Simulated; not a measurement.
# Si2As2Ta2, r2SCAN: a self-consistent calculation at fixed positions

Program: an electronic-structure code (development build), plane waves with its own PAW datasets. The cell is strained, with displaced atoms. It was generated, and needn't be a real material.

## Input

Lengths are in Å, energies in eV and positions fractional. Keys for the starting density, mixing and convergence are left out.

```yaml
crystal:
  lattice:
    - [3.591906, 0.016174, -0.101064]
    - [0.016174, 3.428818, -0.022915]
    - [-0.22694, -0.051456, 7.589878]
  atoms:
    - { symbol: Si, position: [0.005689, 0.96465, 0.982887] }
    - { symbol: Si, position: [0.538025, 0.551662, 0.003711] }
    - { symbol: As, position: [0.461992, 0.962514, 0.603417] }
    - { symbol: As, position: [0.037262, 0.514573, 0.390321] }
    - { symbol: Ta, position: [0.466122, 0.029021, 0.255329] }
    - { symbol: Ta, position: [0.007108, 0.494308, 0.70611] }
kpoints:
  mp_grid: { grid: [5, 5, 3], shift: [0.5, 0.0, 0.5] }
magnetization:
  spin_polarized: false
scf:
  occupations: { method: fermi_dirac }
  lower_state_search: "off"
hamiltonian:
  pseudopotentials: { kind: paw }
  xc: r2scan
basis:
  ecutwfc: 500
```

## Result

- Free energy: -30897.1513 eV per cell, -5149.5252 eV per atom (its zero depends on the PAW datasets)
- Energy extrapolated to zero smearing: -30897.1309 eV per cell
- Valence electrons: 64
- k-points at the start of the run: 38
- Spin: not polarised

Electrons near each atom are the smooth valence density's integral over a sphere (radii in Å: Si 1.40, As 1.40, Ta 1.40). The spheres may overlap, only waves up to 11 Å⁻¹ are summed, and the values aren't ionic charges.

| Atom | Electrons |
|---|---|
| Si 1 | 3.84 |
| Si 2 | 3.84 |
| As 3 | 14.62 |
| As 4 | 14.63 |
| Ta 5 | 11.44 |
| Ta 6 | 11.50 |

Long-wave Fourier components of the smooth valence density, as its integral over the cell times exp(-iG·r), in electrons:

| h k l | d, Å | Re | Im |
|---|---|---|---|
| 0 0 1 | 7.580 | -18.8 | -0.59 |
| 0 0 2 | 3.790 | -6.49 | -3.30 |
| 1 0 0 | 3.587 | 0.24 | -7.03 |
| 0 1 0 | 3.429 | -0.34 | 2.76 |
| 1 0 -1 | 3.317 | -0.22 | 2.82 |
| 1 0 1 | 3.172 | -2.66 | 5.42 |
| 0 1 -1 | 3.139 | 3.57 | -1.20 |
| 0 1 1 | 3.109 | -0.28 | -2.45 |
| 1 0 -2 | 2.684 | 0.08 | -13.9 |
| 0 1 -2 | 2.559 | -1.23 | 16.1 |
| 1 0 2 | 2.533 | -0.08 | 14.5 |
| 0 0 3 | 2.527 | 12.9 | 2.19 |
| 0 1 2 | 2.526 | 1.13 | -11.7 |
| 1 1 0 | 2.489 | -25.5 | -1.50 |

This state isn't known to be the ground state.
